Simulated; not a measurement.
# CaIr, HSE06: a self-consistent calculation at fixed positions

Program: an electronic-structure code (development build), plane waves with its own PAW datasets. The cell is a known structure type with other elements put in, at an estimated volume. It was generated, and needn't be a real material.

## Input

Lengths are in Å, energies in eV and positions fractional. Keys for the starting density, mixing and convergence are left out.

```yaml
crystal:
  lattice:
    - [0.0, 2.587194, 2.587194]
    - [2.587194, 0.0, 2.587194]
    - [2.587194, 2.587194, 0.0]
  atoms:
    - { symbol: Ca, position: [0.0, 0.0, 0.0], spin: 0.0 }
    - { symbol: Ir, position: [0.5, 0.5, 0.5], spin: 1.0 }
kpoints:
  mp_grid: { grid: [6, 6, 6], shift: [0, 0, 0] }
magnetization:
  spin_polarized: true
scf:
  occupations: { method: fermi_dirac }
hamiltonian:
  pseudopotentials: { kind: paw }
  xc: hse06
basis:
  ecutwfc: 420
```

## Result

- Free energy: -13751.9271 eV per cell, -6875.9636 eV per atom (its zero depends on the PAW datasets)
- Energy extrapolated to zero smearing: -13751.9064 eV per cell
- Valence electrons: 27
- k-points at the start of the run: 16
- Spin: collinear, with every site's spin moment under 0.01 μB

Electrons near each atom are the smooth valence density's integral over a sphere (radii in Å: Ca 1.40, Ir 1.40). The spheres may overlap, only waves up to 11 Å⁻¹ are summed, and the values aren't ionic charges.

| Atom | Electrons |
|---|---|
| Ca 1 | 9.21 |
| Ir 2 | 16.18 |

Long-wave Fourier components of the smooth valence density, as its integral over the cell times exp(-iG·r), in electrons:

| h k l | d, Å | Re | Im |
|---|---|---|---|
| 0 0 1 | 2.987 | -4.38 | 0.00 |
| 0 1 0 | 2.987 | -4.38 | 0.00 |
| 1 0 0 | 2.987 | -4.38 | 0.00 |
| 1 1 1 | 2.987 | -4.38 | 0.00 |
| 0 1 1 | 2.587 | 13.5 | 0.00 |
| 1 0 1 | 2.587 | 13.5 | 0.00 |
| 1 1 0 | 2.587 | 13.5 | 0.00 |
| 0 1 -1 | 1.829 | 7.91 | 0.00 |
| 1 0 -1 | 1.829 | 7.91 | 0.00 |
| 1 1 2 | 1.829 | 7.91 | 0.00 |
| 1 2 1 | 1.829 | 7.91 | 0.00 |
| 1 -1 0 | 1.829 | 7.91 | 0.00 |
| 2 1 1 | 1.829 | 7.91 | 0.00 |
| 0 1 2 | 1.560 | -1.03 | 0.00 |

This state isn't known to be the ground state.
